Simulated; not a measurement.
# Ni4Si2O8, PBE +U: a self-consistent calculation at fixed positions

Program: an electronic-structure code (development build), plane waves with its own PAW datasets. The cell matches entry 9005819 of the Crystallography Open Database, at 0.983 times its volume per atom.

## Input

Lengths are in Å, energies in eV and positions fractional. Keys for the starting density, mixing and convergence are left out.

```yaml
crystal:
  lattice:
    - [0.0, 4.0137261, 4.0137261]
    - [4.0137261, 0.0, 4.0137261]
    - [4.0137261, 4.0137261, 0.0]
  atoms:
    - { symbol: Ni, position: [0.625, 0.625, 0.625] }
    - { symbol: Ni, position: [0.125, 0.625, 0.625] }
    - { symbol: Ni, position: [0.625, 0.625, 0.125] }
    - { symbol: Ni, position: [0.625, 0.125, 0.625] }
    - { symbol: Si, position: [0.0, 0.0, 0.0] }
    - { symbol: Si, position: [0.25, 0.25, 0.25] }
    - { symbol: O, position: [0.3687, 0.3687, 0.3687] }
    - { symbol: O, position: [0.3561, 0.8813, 0.8813] }
    - { symbol: O, position: [0.3687, 0.3687, 0.8939] }
    - { symbol: O, position: [0.8813, 0.3561, 0.8813] }
    - { symbol: O, position: [0.8939, 0.3687, 0.3687] }
    - { symbol: O, position: [0.8813, 0.8813, 0.8813] }
    - { symbol: O, position: [0.3687, 0.8939, 0.3687] }
    - { symbol: O, position: [0.8813, 0.8813, 0.3561] }
kpoints:
  mp_grid: { grid: [4, 4, 4], shift: [0.0, 0.0, 0.0] }
magnetization:
  spin_polarized: true
scf:
  occupations: { method: fermi_dirac }
hamiltonian:
  pseudopotentials: { kind: paw }
  xc: pbe
  hubbard:
    projectors: all-electron-ortho-atomic
    sites: [{ species: Ni, l: d, u: 4.21, j: 0.69 }]
basis:
  ecutwfc: 420
```

## Result

- Free energy: -29169.5147 eV per cell, -2083.5368 eV per atom (its zero depends on the PAW datasets)
- Energy extrapolated to zero smearing: -29169.5147 eV per cell
- Valence electrons: 128
- k-points at the start of the run: 36 (the crystal's symmetry wasn't imposed)
- Spin: collinear
- Total spin moment of the cell: about 8.0 μB

Electrons near each atom are the smooth valence density's integral over a sphere (radii in Å: Ni 1.38, Si 1.40, O 0.95). The spheres may overlap, only waves up to 11 Å⁻¹ are summed, and the values aren't ionic charges. The spin moments are the program's own, from other spheres that don't overlap.

| Atom | Electrons | Spin moment, μB |
|---|---|---|
| Ni 1 | 17.70 | 1.66 |
| Ni 2 | 17.70 | 1.66 |
| Ni 3 | 17.70 | 1.66 |
| Ni 4 | 17.70 | 1.66 |
| Si 5 | 6.81 | 0.01 |
| Si 6 | 6.81 | 0.01 |
| O 7 | 5.88 | 0.12 |
| O 8 | 5.88 | 0.12 |
| O 9 | 5.88 | 0.12 |
| O 10 | 5.88 | 0.12 |
| O 11 | 5.88 | 0.12 |
| O 12 | 5.88 | 0.12 |
| O 13 | 5.88 | 0.12 |
| O 14 | 5.88 | 0.12 |

Long-wave Fourier components of the smooth valence density, as its integral over the cell times exp(-iG·r), in electrons:

| h k l | d, Å | Re | Im |
|---|---|---|---|
| 0 0 1 | 4.635 | -18.1 | 18.1 |
| 0 1 0 | 4.635 | -18.1 | 18.1 |
| 1 0 0 | 4.635 | -18.1 | 18.1 |
| 1 1 1 | 4.635 | -18.1 | -18.1 |
| 0 1 -1 | 2.838 | 1.68 | 0.00 |
| 1 0 -1 | 2.838 | 1.68 | 0.00 |
| 1 1 2 | 2.838 | 1.68 | 0.00 |
| 1 -1 0 | 2.838 | 1.68 | 0.00 |
| 1 2 1 | 2.838 | 1.68 | 0.00 |
| 2 1 1 | 2.838 | 1.68 | 0.00 |
| 0 1 2 | 2.420 | 17.8 | 17.8 |
| 0 2 1 | 2.420 | 17.8 | 17.8 |
| 1 0 2 | 2.420 | 17.8 | 17.8 |
| 1 1 -1 | 2.420 | 17.8 | -17.8 |

This state isn't known to be the ground state.
